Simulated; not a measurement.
# Mn3Rh3Te3, r2SCAN: a self-consistent calculation at fixed positions

Program: an electronic-structure code (development build), plane waves with its own PAW datasets. The cell is disordered. It was generated, and needn't be a real material.

## Input

Lengths are in Å, energies in eV and positions fractional. Keys for the starting density, mixing and convergence are left out.

```yaml
crystal:
  lattice:
    - [7.038362, -1.83044, -0.933144]
    - [0.331703, 4.466921, -0.404496]
    - [-0.407481, 1.20169, 5.580251]
  atoms:
    - { symbol: Mn, position: [0.715366, 0.364217, 0.381654] }
    - { symbol: Mn, position: [0.007606, 0.542346, 0.041461] }
    - { symbol: Mn, position: [0.059215, 0.17374, 0.578086] }
    - { symbol: Rh, position: [0.461633, 0.533042, 0.968949] }
    - { symbol: Rh, position: [0.74417, 0.808088, 0.680421] }
    - { symbol: Rh, position: [0.42876, 0.065824, 0.685005] }
    - { symbol: Te, position: [0.793795, 0.92383, 0.152342] }
    - { symbol: Te, position: [0.390539, 0.59557, 0.406636] }
    - { symbol: Te, position: [0.21177, 0.075682, 0.202] }
kpoints:
  mp_grid: { grid: [3, 4, 3], shift: [0.5, 0.0, 0.0] }
magnetization:
  spin_polarized: false
scf:
  occupations: { method: fermi_dirac }
  lower_state_search: "off"
hamiltonian:
  pseudopotentials: { kind: paw }
  xc: r2scan
basis:
  ecutwfc: 500
```

## Result

- Free energy: -51931.0161 eV per cell, -5770.1129 eV per atom (its zero depends on the PAW datasets)
- Energy extrapolated to zero smearing: -51930.6998 eV per cell
- Valence electrons: 144
- k-points at the start of the run: 19
- Spin: not polarised

Electrons near each atom are the smooth valence density's integral over a sphere (radii in Å: Mn 1.40, Rh 1.40, Te 1.40). The spheres may overlap, only waves up to 11 Å⁻¹ are summed, and the values aren't ionic charges.

| Atom | Electrons |
|---|---|
| Mn 1 | 14.26 |
| Mn 2 | 14.18 |
| Mn 3 | 14.07 |
| Rh 4 | 16.13 |
| Rh 5 | 16.14 |
| Rh 6 | 16.20 |
| Te 7 | 14.14 |
| Te 8 | 14.29 |
| Te 9 | 14.27 |

Long-wave Fourier components of the smooth valence density, as its integral over the cell times exp(-iG·r), in electrons:

| h k l | d, Å | Re | Im |
|---|---|---|---|
| 1 0 0 | 7.036 | -9.54 | 3.83 |
| 0 0 1 | 5.531 | -5.76 | -7.36 |
| 1 0 -1 | 4.936 | 8.94 | 8.42 |
| 0 1 0 | 4.422 | 1.02 | -0.21 |
| 1 -1 0 | 4.010 | 23.9 | 7.11 |
| 1 0 1 | 3.931 | 4.19 | -12.4 |
| 1 -1 -1 | 3.613 | 2.58 | -4.00 |
| 0 1 1 | 3.594 | -16.1 | 24.5 |
| 1 1 0 | 3.524 | -5.08 | -8.30 |
| 2 0 0 | 3.518 | -0.78 | 11.6 |
| 2 0 -1 | 3.337 | 16.8 | -16.1 |
| 0 1 -1 | 3.329 | -8.01 | 3.66 |
| 1 1 -1 | 3.046 | -6.23 | 38.8 |
| 1 -1 1 | 2.973 | -3.53 | 0.64 |

This state isn't known to be the ground state.
